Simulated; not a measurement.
# BaGaGeH, a composed functional: a self-consistent calculation at fixed positions

Program: an electronic-structure code (development build), plane waves with its own PAW datasets. The cell is a known structure type with other elements put in, at an estimated volume. It was generated, and needn't be a real material.

## Input

Lengths are in Å, energies in eV and positions fractional. Keys for the starting density, mixing and convergence are left out.

```yaml
crystal:
  lattice:
    - [2.211234, 3.829968, 0.0]
    - [-2.211234, 3.829968, 0.0]
    - [0.0, 0.0, 5.309253]
  atoms:
    - { symbol: Ba, position: [0.0, 0.0, 0.0] }
    - { symbol: Ga, position: [0.66667, 0.66666, 0.5395] }
    - { symbol: Ge, position: [0.33333, 0.33334, 0.4551] }
    - { symbol: H, position: [0.66667, 0.66666, 0.8703] }
kpoints:
  mp_grid: { grid: [3, 3, 2], shift: [0, 0, 0] }
magnetization:
  spin_polarized: false
scf:
  occupations: { method: fermi_dirac }
hamiltonian:
  pseudopotentials: { kind: paw }
  xc: { preset: r2scan0, exx: 0.065 }
basis:
  ecutwfc: 500
```

## Result

The hybrid ran on the mesh above. Its free energy and density were then corrected to a 5×5×4 mesh, by adding the change that an r2SCAN run showed between the two meshes.

- Free energy: -14075.4495 eV per cell, -3518.8624 eV per atom (its zero depends on the PAW datasets)
- Valence electrons: 38
- k-points at the start of the run: 6
- Spin: not polarised

Electrons near each atom are the smooth valence density's integral over a sphere (radii in Å: Ba 1.40, Ga 1.40, Ge 1.40, H 0.66). The spheres may overlap, only waves up to 11 Å⁻¹ are summed, and the values aren't ionic charges.

| Atom | Electrons |
|---|---|
| Ba 1 | 7.34 |
| Ga 2 | 12.07 |
| Ge 3 | 12.96 |
| H 4 | 0.68 |

Long-wave Fourier components of the smooth valence density, as its integral over the cell times exp(-iG·r), in electrons:

| h k l | d, Å | Re | Im |
|---|---|---|---|
| 0 0 1 | 5.309 | -15.4 | 0.02 |
| 0 1 0 | 3.830 | -6.17 | -0.02 |
| 1 0 0 | 3.830 | -6.17 | -0.02 |
| 1 1 0 | 3.830 | -6.17 | 0.02 |
| 0 1 1 | 3.106 | 7.73 | 0.90 |
| 0 1 -1 | 3.106 | 17.5 | 0.94 |
| 1 0 1 | 3.106 | 7.73 | 0.90 |
| 1 0 -1 | 3.106 | 17.5 | 0.94 |
| 1 1 1 | 3.106 | 17.5 | -0.94 |
| 1 1 -1 | 3.106 | 7.73 | -0.90 |
| 0 0 2 | 2.655 | 17.5 | 1.43 |
| 1 -1 0 | 2.211 | 17.4 | 0.00 |
| 1 2 0 | 2.211 | 17.4 | 0.00 |
| 2 1 0 | 2.211 | 17.4 | 0.00 |

This state isn't known to be the ground state.
